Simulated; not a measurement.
# Sr7F16, r2SCAN: a self-consistent calculation at fixed positions

Program: an electronic-structure code (development build), plane waves with its own PAW datasets. The cell is a crystal's, with a point defect. It was generated, and needn't be a real material.

## Input

Lengths are in Å, energies in eV and positions fractional. Keys for the starting density, mixing and convergence are left out.

```yaml
crystal:
  lattice:
    - [0.0, 5.77367334, 5.77367334]
    - [5.77367334, 0.0, 5.77367334]
    - [5.77367334, 5.77367334, 0.0]
  atoms:
    - { symbol: Sr, position: [0.0, 0.0, 0.5] }
    - { symbol: Sr, position: [0.0, 0.5, 0.0] }
    - { symbol: Sr, position: [0.0, 0.5, 0.5] }
    - { symbol: Sr, position: [0.5, 0.0, 0.0] }
    - { symbol: Sr, position: [0.5, 0.0, 0.5] }
    - { symbol: Sr, position: [0.5, 0.5, 0.0] }
    - { symbol: Sr, position: [0.5, 0.5, 0.5] }
    - { symbol: F, position: [0.125, 0.125, 0.125], spin: 0.25 }
    - { symbol: F, position: [0.125, 0.125, 0.625], spin: 0.25 }
    - { symbol: F, position: [0.125, 0.625, 0.125], spin: 0.25 }
    - { symbol: F, position: [0.125, 0.625, 0.625] }
    - { symbol: F, position: [0.625, 0.125, 0.125], spin: 0.25 }
    - { symbol: F, position: [0.625, 0.125, 0.625] }
    - { symbol: F, position: [0.625, 0.625, 0.125] }
    - { symbol: F, position: [0.625, 0.625, 0.625] }
    - { symbol: F, position: [0.375, 0.375, 0.375] }
    - { symbol: F, position: [0.375, 0.375, 0.875] }
    - { symbol: F, position: [0.375, 0.875, 0.375] }
    - { symbol: F, position: [0.375, 0.875, 0.875], spin: 0.25 }
    - { symbol: F, position: [0.875, 0.375, 0.375] }
    - { symbol: F, position: [0.875, 0.375, 0.875], spin: 0.25 }
    - { symbol: F, position: [0.875, 0.875, 0.375], spin: 0.25 }
    - { symbol: F, position: [0.875, 0.875, 0.875], spin: 0.25 }
kpoints:
  mp_grid: { grid: [3, 3, 3], shift: [0.0, 0.0, 0.0] }
magnetization:
  spin_polarized: true
scf:
  occupations: { method: fermi_dirac }
hamiltonian:
  pseudopotentials: { kind: paw }
  xc: r2scan
basis:
  ecutwfc: 500
```

## Result

- Free energy: -37882.0554 eV per cell, -1647.0459 eV per atom (its zero depends on the PAW datasets)
- Energy extrapolated to zero smearing: -37881.8629 eV per cell
- Valence electrons: 182
- k-points at the start of the run: 4
- Spin: collinear
- Total spin moment of the cell: about 1.9 μB

Electrons near each atom are the smooth valence density's integral over a sphere (radii in Å: Sr 1.40, F 0.96). The spheres may overlap, only waves up to 11 Å⁻¹ are summed, and the values aren't ionic charges. The spin moments are the program's own, from other spheres that don't overlap.

| Atom | Electrons | Spin moment, μB |
|---|---|---|
| Sr 1 | 8.04 | 0.00 |
| Sr 2 | 8.04 | 0.00 |
| Sr 3 | 8.04 | 0.00 |
| Sr 4 | 8.04 | 0.00 |
| Sr 5 | 8.04 | 0.00 |
| Sr 6 | 8.04 | 0.00 |
| Sr 7 | 8.05 | 0.00 |
| F 8 | 6.64 | 0.23 |
| F 9 | 6.64 | 0.23 |
| F 10 | 6.64 | 0.23 |
| F 11 | 6.75 | 0.02 |
| F 12 | 6.64 | 0.23 |
| F 13 | 6.75 | 0.02 |
| F 14 | 6.75 | 0.02 |
| F 15 | 6.75 | 0.02 |
| F 16 | 6.75 | 0.02 |
| F 17 | 6.75 | 0.02 |
| F 18 | 6.75 | 0.02 |
| F 19 | 6.64 | 0.23 |
| F 20 | 6.75 | 0.02 |
| F 21 | 6.64 | 0.23 |
| F 22 | 6.64 | 0.23 |
| F 23 | 6.64 | 0.23 |

Long-wave Fourier components of the smooth valence density, as its integral over the cell times exp(-iG·r), in electrons:

| h k l | d, Å | Re | Im |
|---|---|---|---|
| 0 0 1 | 6.667 | -8.04 | 0.00 |
| 0 1 0 | 6.667 | -8.04 | 0.00 |
| 1 0 0 | 6.667 | -8.04 | 0.00 |
| 1 1 1 | 6.667 | -8.04 | 0.00 |
| 0 1 1 | 5.774 | -7.49 | 0.00 |
| 1 0 1 | 5.774 | -7.49 | 0.00 |
| 1 1 0 | 5.774 | -7.49 | 0.00 |
| 1 -1 0 | 4.083 | -6.22 | 0.00 |
| 0 1 -1 | 4.083 | -6.22 | 0.00 |
| 1 0 -1 | 4.083 | -6.22 | 0.00 |
| 1 1 2 | 4.083 | -6.22 | 0.00 |
| 1 2 1 | 4.083 | -6.22 | 0.00 |
| 2 1 1 | 4.083 | -6.22 | 0.00 |
| 1 -1 1 | 3.482 | -5.29 | 0.00 |

This state isn't known to be the ground state.
